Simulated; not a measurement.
# NC2H7, PBE: a self-consistent calculation at fixed positions

Program: an electronic-structure code (development build), plane waves with its own PAW datasets. The system is an isolated atom, molecule or cluster in a periodic box.

## Input

Lengths are in Å, energies in eV and positions fractional. Keys for the starting density, mixing and convergence are left out.

```yaml
crystal:
  lattice:
    - [14.345269, 0.0, 0.0]
    - [0.0, 14.973821, 0.0]
    - [0.0, 0.0, 14.527776]
  atoms:
    - { symbol: "N", position: [0.470518563, 0.422265274, 0.546023499] }
    - { symbol: C, position: [0.516504275, 0.507576324, 0.532218967] }
    - { symbol: C, position: [0.472005624, 0.571289777, 0.464000284] }
    - { symbol: H, position: [0.404830251, 0.43097317, 0.585261268] }
    - { symbol: H, position: [0.521923027, 0.387836787, 0.588963239] }
    - { symbol: H, position: [0.595169749, 0.503070176, 0.512983203] }
    - { symbol: H, position: [0.507043676, 0.541200334, 0.6002555] }
    - { symbol: H, position: [0.411472124, 0.595696783, 0.488706499] }
    - { symbol: H, position: [0.510777636, 0.612163213, 0.428951107] }
    - { symbol: H, position: [0.447045133, 0.514584698, 0.3997445] }
kpoints:
  mp_grid: { grid: [1, 1, 1], shift: [0.0, 0.0, 0.0] }
magnetization:
  spin_polarized: false
scf:
  occupations: { method: fermi_dirac }
  lower_state_search: "off"
hamiltonian:
  pseudopotentials: { kind: paw }
  xc: pbe
basis:
  ecutwfc: 420
```

## Result

- Free energy: -997.0725 eV per cell, -99.7073 eV per atom (its zero depends on the PAW datasets)
- Energy extrapolated to zero smearing: -997.0725 eV per cell
- Valence electrons: 20
- k-points at the start of the run: 1
- Spin: not polarised

Electrons near each atom are the smooth valence density's integral over a sphere (radii in Å: N 1.02, C 1.06, H 0.66). The spheres may overlap, only waves up to 11 Å⁻¹ are summed, and the values aren't ionic charges.

| Atom | Electrons |
|---|---|
| N 1 | 5.31 |
| C 2 | 4.66 |
| C 3 | 4.68 |
| H 4 | 0.82 |
| H 5 | 0.84 |
| H 6 | 0.80 |
| H 7 | 0.87 |
| H 8 | 0.99 |
| H 9 | 1.04 |
| H 10 | 0.67 |

Long-wave Fourier components of the smooth valence density, as its integral over the cell times exp(-iG·r), in electrons:

| h k l | d, Å | Re | Im |
|---|---|---|---|
| 0 1 0 | 14.974 | -17.9 | 0.03 |
| 0 0 1 | 14.528 | -18.5 | 1.80 |
| 1 0 0 | 14.345 | -18.9 | -1.81 |
| 0 1 1 | 10.427 | 18.1 | -1.72 |
| 0 1 -1 | 10.427 | 14.8 | 1.56 |
| 1 1 0 | 10.359 | 16.8 | 1.48 |
| 1 -1 0 | 10.359 | 16.9 | 1.51 |
| 1 0 1 | 10.208 | 17.4 | -0.09 |
| 1 0 -1 | 10.208 | 17.5 | 3.35 |
| 1 1 1 | 8.434 | -17.0 | 0.00 |
| 1 1 -1 | 8.434 | -14.1 | -2.55 |
| 1 -1 1 | 8.434 | -13.9 | 0.46 |
| 1 -1 -1 | 8.434 | -17.3 | -3.24 |
| 0 2 0 | 7.487 | 12.4 | -0.13 |

This state isn't known to be the ground state.
